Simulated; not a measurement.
# WCu2S4, r2SCAN: a self-consistent calculation at fixed positions

Program: an electronic-structure code (development build), plane waves with its own PAW datasets. The cell matches entry 7117863 of the Crystallography Open Database, at 1.044 times its volume per atom.

## Input

Lengths are in Å, energies in eV and positions fractional. Keys for the starting density, mixing and convergence are left out.

```yaml
crystal:
  lattice:
    - [-2.76192073, 2.76192073, 5.10792084]
    - [2.76192073, -2.76192073, 5.10792084]
    - [2.76192073, 2.76192073, -5.10792084]
  atoms:
    - { symbol: W, position: [0.0, 0.0, 0.0] }
    - { symbol: Cu, position: [0.0, 0.5, 0.5] }
    - { symbol: Cu, position: [0.5, 0.0, 0.5] }
    - { symbol: S, position: [0.357, 0.357, 0.4762] }
    - { symbol: S, position: [0.643, 0.1192, 0.0] }
    - { symbol: S, position: [0.8808, 0.8808, 0.5238] }
    - { symbol: S, position: [0.1192, 0.643, 0.0] }
kpoints:
  mp_grid: { grid: [4, 4, 5], shift: [0.5, 0.5, 0.0] }
magnetization:
  spin_polarized: true
scf:
  occupations: { method: fermi_dirac, width: 0.0249 }
hamiltonian:
  pseudopotentials: { kind: paw }
  xc: r2scan
basis:
  ecutwfc: 500
```

## Result

- Free energy: -27286.7930 eV per cell, -3898.1133 eV per atom (its zero depends on the PAW datasets)
- Energy extrapolated to zero smearing: -27286.7930 eV per cell
- Valence electrons: 76
- k-points at the start of the run: 26
- Spin: collinear, with every site's spin moment under 0.01 μB

Electrons near each atom are the smooth valence density's integral over a sphere (radii in Å: W 1.40, Cu 1.40, S 1.32). The spheres may overlap, only waves up to 11 Å⁻¹ are summed, and the values aren't ionic charges.

| Atom | Electrons |
|---|---|
| W 1 | 12.87 |
| Cu 2 | 18.88 |
| Cu 3 | 18.88 |
| S 4 | 5.51 |
| S 5 | 5.51 |
| S 6 | 5.51 |
| S 7 | 5.51 |

Long-wave Fourier components of the smooth valence density, as its integral over the cell times exp(-iG·r), in electrons:

| h k l | d, Å | Re | Im |
|---|---|---|---|
| 1 1 -1 | 5.108 | 46.4 | 0.00 |
| 0 1 0 | 4.859 | 11.5 | 0.00 |
| 0 1 -1 | 4.859 | 11.5 | 0.00 |
| 1 0 0 | 4.859 | 11.5 | 0.00 |
| 1 0 -1 | 4.859 | 11.5 | 0.00 |
| 0 0 1 | 3.906 | -22.7 | 0.00 |
| 1 -1 0 | 3.906 | -22.7 | 0.00 |
| 0 2 -1 | 3.103 | -22.0 | -10.9 |
| 1 1 0 | 3.103 | -22.0 | 10.9 |
| 1 1 -2 | 3.103 | -22.0 | 10.9 |
| 2 0 -1 | 3.103 | -22.0 | -10.9 |
| 1 2 -2 | 2.899 | 6.47 | 0.00 |
| 1 2 -1 | 2.899 | 6.47 | 0.00 |
| 2 1 -2 | 2.899 | 6.47 | 0.00 |

This state isn't known to be the ground state.
